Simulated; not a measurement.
# Au2Si2Ce, PBE +U: a self-consistent calculation at fixed positions

Program: an electronic-structure code (development build), plane waves with its own PAW datasets. The cell is strained, with displaced atoms. It was generated, and needn't be a real material.

## Input

Lengths are in Å, energies in eV and positions fractional. Keys for the starting density, mixing and convergence are left out.

```yaml
crystal:
  lattice:
    - [0.092294, 4.344612, -0.029698]
    - [4.418426, 0.092294, 0.050143]
    - [2.196013, 2.253601, -5.115676]
  atoms:
    - { symbol: Au, position: [0.70665, 0.225801, 0.544673], spin: 0.6 }
    - { symbol: Au, position: [0.222426, 0.786322, 0.53198], spin: 0.6 }
    - { symbol: Si, position: [0.443474, 0.426889, 0.266344], spin: 0.6 }
    - { symbol: Si, position: [0.663751, 0.587377, 0.781581], spin: 0.6 }
    - { symbol: Ce, position: [0.045726, 0.029534, 0.0215], spin: 2.0 }
kpoints:
  mp_grid: { grid: [5, 5, 4], shift: [0.0, 0.0, 0.5] }
magnetization:
  spin_polarized: true
scf:
  occupations: { method: fermi_dirac }
  lower_state_search: "off"
hamiltonian:
  pseudopotentials: { kind: paw }
  xc: pbe
  hubbard: { projectors: atomic, sites: [{ species: Ce, l: f, u_eff: 3.93 }] }
basis:
  ecutwfc: 420
```

## Result

- Free energy: -34147.5045 eV per cell, -6829.5009 eV per atom (its zero depends on the PAW datasets)
- Valence electrons: 58
- Spin: collinear
- Total spin moment of the cell: about 1.0 μB

Electrons near each atom are the smooth valence density's integral over a sphere (radii in Å: Au 1.40, Si 1.40, Ce 1.40). The spheres may overlap, only waves up to 11 Å⁻¹ are summed, and the values aren't ionic charges. The spin moments are the program's own, from other spheres that don't overlap.

| Atom | Electrons | Spin moment, μB |
|---|---|---|
| Au 1 | 18.12 | 0.00 |
| Au 2 | 18.07 | 0.00 |
| Si 3 | 3.56 | 0.00 |
| Si 4 | 3.63 | 0.00 |
| Ce 5 | 9.28 | 0.98 |

Eigenvalues of the Hubbard occupation matrices (spin up; spin down):

- Ce 5 4f: 0.01 0.01 0.01 0.01 0.01 0.02 0.99; 0.01 0.01 0.01 0.01 0.01 0.01 0.01

Long-wave Fourier components of the smooth valence density, as the integral over the cell of the density times exp(-iG·r), in electrons:

| h k l | d, Å | Re | Im |
|---|---|---|---|
| 0 0 1 | 5.125 | -22.3 | 6.42 |
| 0 1 0 | 4.089 | 8.64 | -1.33 |
| 0 1 1 | 4.021 | 0.24 | -0.55 |
| 1 0 1 | 4.018 | 4.06 | -1.52 |
| 1 0 0 | 3.977 | 2.19 | -1.24 |
| 1 1 1 | 3.163 | -17.9 | -2.73 |
| 1 -1 0 | 3.032 | -16.0 | -7.21 |
| 0 1 -1 | 2.733 | -0.30 | -1.11 |
| 1 0 2 | 2.704 | 4.60 | -2.73 |
| 1 1 0 | 2.699 | 24.0 | 1.91 |
| 1 1 2 | 2.684 | 22.2 | -8.25 |
| 0 1 2 | 2.672 | 6.32 | -3.13 |
| 1 0 -1 | 2.666 | 6.00 | 0.14 |
| 1 -1 1 | 2.640 | 24.0 | -0.51 |

This state isn't known to be the ground state. An open f shell has many self-consistent states, and a run often ends in a higher one.
